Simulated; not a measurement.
# Sb2Mg2F4O4, PBE: a self-consistent calculation at fixed positions

Program: an electronic-structure code (development build), plane waves with its own PAW datasets. The cell is a known structure type with other elements put in, at an estimated volume. It was generated, and needn't be a real material.

## Input

Lengths are in Å, energies in eV and positions fractional. Keys for the starting density, mixing and convergence are left out.

```yaml
crystal:
  lattice:
    - [0.0, 5.003416, 0.0]
    - [6.007982, -2.501708, 0.0]
    - [1.332398, 0.0, -5.3852]
  atoms:
    - { symbol: Sb, position: [0.18497, 0.0, 0.75] }
    - { symbol: Sb, position: [0.81503, 0.0, 0.25] }
    - { symbol: Mg, position: [0.5, 0.5, 0.0] }
    - { symbol: Mg, position: [0.0, 0.5, 0.5] }
    - { symbol: F, position: [0.7438, 0.3928, 0.8171] }
    - { symbol: F, position: [0.351, 0.6072, 0.6829] }
    - { symbol: F, position: [0.2562, 0.6072, 0.1829] }
    - { symbol: F, position: [0.649, 0.3928, 0.3171] }
    - { symbol: O, position: [0.1858, 0.1958, 0.0325] }
    - { symbol: O, position: [0.99, 0.8042, 0.4675] }
    - { symbol: O, position: [0.8142, 0.8042, 0.9675] }
    - { symbol: O, position: [0.01, 0.1958, 0.5325] }
kpoints:
  mp_grid: { grid: [4, 3, 4], shift: [0.0, 0.0, 0.5] }
magnetization:
  spin_polarized: false
scf:
  occupations: { method: gaussian, width: 0.0714 }
  lower_state_search: "off"
hamiltonian:
  pseudopotentials: { kind: paw }
  xc: pbe
basis:
  ecutwfc: 420
```

## Result

- Free energy: -22323.7659 eV per cell, -1860.3138 eV per atom (its zero depends on the PAW datasets)
- Energy extrapolated to zero smearing: -22323.7640 eV per cell
- Valence electrons: 102
- k-points at the start of the run: 24
- Spin: not polarised

Electrons near each atom are the smooth valence density's integral over a sphere (radii in Å: Sb 1.40, Mg 1.40, F 0.96, O 0.95). The spheres may overlap, only waves up to 11 Å⁻¹ are summed, and the values aren't ionic charges.

| Atom | Electrons |
|---|---|
| Sb 1 | 13.09 |
| Sb 2 | 13.09 |
| Mg 3 | 10.02 |
| Mg 4 | 10.02 |
| F 5 | 6.72 |
| F 6 | 6.72 |
| F 7 | 6.72 |
| F 8 | 6.72 |
| O 9 | 5.66 |
| O 10 | 5.66 |
| O 11 | 5.66 |
| O 12 | 5.66 |

Long-wave Fourier components of the smooth valence density, as its integral over the cell times exp(-iG·r), in electrons:

| h k l | d, Å | Re | Im |
|---|---|---|---|
| 0 1 0 | 5.832 | -6.17 | 0.00 |
| 1 0 0 | 4.598 | 15.8 | 0.00 |
| 1 -1 0 | 4.598 | 15.8 | 0.00 |
| 1 0 1 | 3.673 | -4.06 | 0.00 |
| 1 -1 -1 | 3.673 | 4.06 | 0.00 |
| 1 0 -1 | 3.344 | -31.3 | 0.00 |
| 1 -1 1 | 3.344 | 31.3 | 0.00 |
| 1 1 0 | 3.070 | 21.0 | 0.00 |
| 1 -2 0 | 3.070 | 21.0 | 0.00 |
| 0 2 0 | 2.916 | 22.4 | 0.00 |
| 1 1 1 | 2.916 | 25.1 | 0.00 |
| 1 -2 -1 | 2.916 | -25.1 | 0.00 |
| 0 1 2 | 2.704 | -10.2 | 0.00 |
| 0 0 2 | 2.693 | -1.05 | 0.00 |

This state isn't known to be the ground state.
